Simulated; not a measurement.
# MgAlSb5, a composed functional: a self-consistent calculation at fixed positions

Program: an electronic-structure code (development build), plane waves with its own PAW datasets. The cell is a known structure type with other elements put in, then strained and with its atoms displaced. It was generated, and needn't be a real material.

## Input

Lengths are in Å, energies in eV and positions fractional. Keys for the starting density, mixing and convergence are left out.

```yaml
crystal:
  lattice:
    - [0.096795, -0.005886, 4.48523]
    - [4.738182, -3.95545, 2.346982]
    - [4.451539, 3.730099, -2.14842]
  atoms:
    - { symbol: Mg, position: [0.982514, 0.033726, 0.960513] }
    - { symbol: Al, position: [0.977896, 0.512131, 0.511432] }
    - { symbol: Sb, position: [0.050146, 0.718347, 0.748887] }
    - { symbol: Sb, position: [0.973899, 0.257972, 0.241855] }
    - { symbol: Sb, position: [0.443881, 0.495431, 0.460834] }
    - { symbol: Sb, position: [0.749923, 0.787431, 0.252672] }
    - { symbol: Sb, position: [0.166837, 0.229603, 0.753571] }
kpoints:
  mp_grid: { grid: [5, 3, 3], shift: [0.0, 0.0, 0.0] }
magnetization:
  spin_polarized: false
scf:
  occupations: { method: gaussian, width: 0.0145 }
  lower_state_search: "off"
hamiltonian:
  pseudopotentials: { kind: paw }
  xc: { exchange: r2scan, correlation: pbesol }
basis:
  ecutwfc: 500
```

## Result

- Free energy: -34996.9338 eV per cell, -4999.5620 eV per atom (its zero depends on the PAW datasets)
- Energy extrapolated to zero smearing: -34996.9334 eV per cell
- Valence electrons: 88
- k-points at the start of the run: 23
- Spin: not polarised

Electrons near each atom are the smooth valence density's integral over a sphere (radii in Å: Mg 1.40, Al 1.40, Sb 1.40). The spheres may overlap, only waves up to 11 Å⁻¹ are summed, and the values aren't ionic charges.

| Atom | Electrons |
|---|---|
| Mg 1 | 9.64 |
| Al 2 | 4.95 |
| Sb 3 | 13.55 |
| Sb 4 | 13.36 |
| Sb 5 | 13.58 |
| Sb 6 | 13.46 |
| Sb 7 | 13.62 |

Long-wave Fourier components of the smooth valence density, as its integral over the cell times exp(-iG·r), in electrons:

| h k l | d, Å | Re | Im |
|---|---|---|---|
| 0 1 0 | 6.034 | -4.72 | -2.60 |
| 0 0 1 | 5.748 | -5.08 | -0.71 |
| 0 1 1 | 4.588 | 20.8 | -0.88 |
| 1 1 0 | 4.098 | -0.11 | -1.00 |
| 1 0 -1 | 3.961 | -7.39 | -5.54 |
| 1 1 -1 | 3.872 | 10.4 | -6.71 |
| 1 0 0 | 3.868 | 25.0 | -2.82 |
| 0 1 -1 | 3.836 | 18.8 | -4.14 |
| 1 2 0 | 3.054 | -29.2 | -8.82 |
| 0 2 0 | 3.017 | -17.7 | -3.36 |
| 1 1 1 | 2.976 | -9.54 | -3.35 |
| 1 -1 -1 | 2.939 | -15.9 | 3.37 |
| 0 2 1 | 2.890 | 7.80 | -3.82 |
| 0 0 2 | 2.874 | -20.1 | 6.98 |

This state isn't known to be the ground state.
